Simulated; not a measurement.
# Sn6Nb18, r2SCAN: a self-consistent calculation at fixed positions

Program: an electronic-structure code (development build), plane waves with its own PAW datasets. The cell is a slab in vacuum. It was generated, and needn't be a real material.

## Input

Lengths are in Å, energies in eV and positions fractional. Keys for the starting density, mixing and convergence are left out.

```yaml
crystal:
  lattice:
    - [7.550567, 0.0, 0.0]
    - [-0.007119, 5.427699, 0.0]
    - [0.0, 0.0, 27.46908967]
  atoms:
    - { symbol: Sn, position: [0.437465, 0.00328, 0.41376608] }
    - { symbol: Sn, position: [0.945403, 0.02151, 0.55132188] }
    - { symbol: Sn, position: [0.458602, 0.031956, 0.68843123] }
    - { symbol: Sn, position: [0.94852, 0.505779, 0.41447851] }
    - { symbol: Sn, position: [0.445924, 0.528382, 0.55123491] }
    - { symbol: Sn, position: [0.964357, 0.540563, 0.69056128] }
    - { symbol: Nb, position: [0.68625, 0.252812, 0.34492332] }
    - { symbol: Nb, position: [0.194728, 0.280394, 0.48359886] }
    - { symbol: Nb, position: [0.710494, 0.275499, 0.62149746] }
    - { symbol: Nb, position: [0.317847, 0.504228, 0.38125732] }
    - { symbol: Nb, position: [0.825236, 0.517698, 0.51935089] }
    - { symbol: Nb, position: [0.328437, 0.528327, 0.65569055] }
    - { symbol: Nb, position: [0.692654, 0.750576, 0.34593942] }
    - { symbol: Nb, position: [0.200102, 0.749149, 0.48401487] }
    - { symbol: Nb, position: [0.70092, 0.772094, 0.62123365] }
    - { symbol: Nb, position: [0.063485, 0.496517, 0.31149122] }
    - { symbol: Nb, position: [0.574006, 0.505788, 0.44920502] }
    - { symbol: Nb, position: [0.077563, 0.512861, 0.5845496] }
    - { symbol: Nb, position: [0.069308, 0.004885, 0.38039921] }
    - { symbol: Nb, position: [0.574049, 0.017022, 0.51859714] }
    - { symbol: Nb, position: [0.077553, 0.025499, 0.65525787] }
    - { symbol: Nb, position: [0.325601, 0.005731, 0.30943872] }
    - { symbol: Nb, position: [0.822447, 0.010281, 0.45007327] }
    - { symbol: Nb, position: [0.326101, 0.02387, 0.58719349] }
kpoints:
  mp_grid: { grid: [3, 4, 1], shift: [0.0, 0.0, 0.0] }
magnetization:
  spin_polarized: false
scf:
  occupations: { method: fermi_dirac }
  lower_state_search: "off"
hamiltonian:
  pseudopotentials: { kind: paw }
  xc: r2scan
efield:
  axis: 3
  dipole_correction: true
basis:
  ecutwfc: 500
```

## Result

- Free energy: -118370.1707 eV per cell, -4932.0904 eV per atom (its zero depends on the PAW datasets)
- Energy extrapolated to zero smearing: -118369.7246 eV per cell
- Valence electrons: 318
- k-points at the start of the run: 7
- Spin: not polarised

Electrons near each atom are the smooth valence density's integral over a sphere (radii in Å: Sn 1.40, Nb 1.40). The spheres may overlap, only waves up to 11 Å⁻¹ are summed, and the values aren't ionic charges.

| Atom | Electrons |
|---|---|
| Sn 1 | 12.49 |
| Sn 2 | 12.53 |
| Sn 3 | 12.31 |
| Sn 4 | 12.51 |
| Sn 5 | 12.53 |
| Sn 6 | 12.30 |
| Nb 7 | 11.20 |
| Nb 8 | 11.37 |
| Nb 9 | 11.28 |
| Nb 10 | 11.27 |
| Nb 11 | 11.37 |
| Nb 12 | 11.13 |
| Nb 13 | 11.20 |
| Nb 14 | 11.37 |
| Nb 15 | 11.28 |
| Nb 16 | 11.08 |
| Nb 17 | 11.31 |
| Nb 18 | 11.36 |
| Nb 19 | 11.25 |
| Nb 20 | 11.34 |
| Nb 21 | 11.15 |
| Nb 22 | 11.07 |
| Nb 23 | 11.33 |
| Nb 24 | 11.35 |

Long-wave Fourier components of the smooth valence density, as its integral over the cell times exp(-iG·r), in electrons:

| h k l | d, Å | Re | Im |
|---|---|---|---|
| 0 0 1 | 27.469 | -234 | 2.41 |
| 0 0 2 | 13.735 | 62.3 | -1.79 |
| 0 0 3 | 9.156 | 51.3 | -0.96 |
| 1 0 0 | 7.551 | 3.31 | -9.65 |
| 1 0 1 | 7.280 | -1.35 | 3.79 |
| 1 0 -1 | 7.280 | -1.38 | 2.56 |
| 0 0 4 | 6.867 | -47.4 | 1.85 |
| 1 0 2 | 6.617 | -2.71 | 6.16 |
| 1 0 -2 | 6.617 | -0.31 | 7.82 |
| 1 0 3 | 5.825 | 1.59 | -6.23 |
| 1 0 -3 | 5.825 | 0.23 | -6.69 |
| 0 0 5 | 5.494 | -9.03 | 1.29 |
| 0 1 0 | 5.428 | -2.28 | 0.07 |
| 0 1 1 | 5.325 | 1.16 | 0.18 |

This state isn't known to be the ground state.
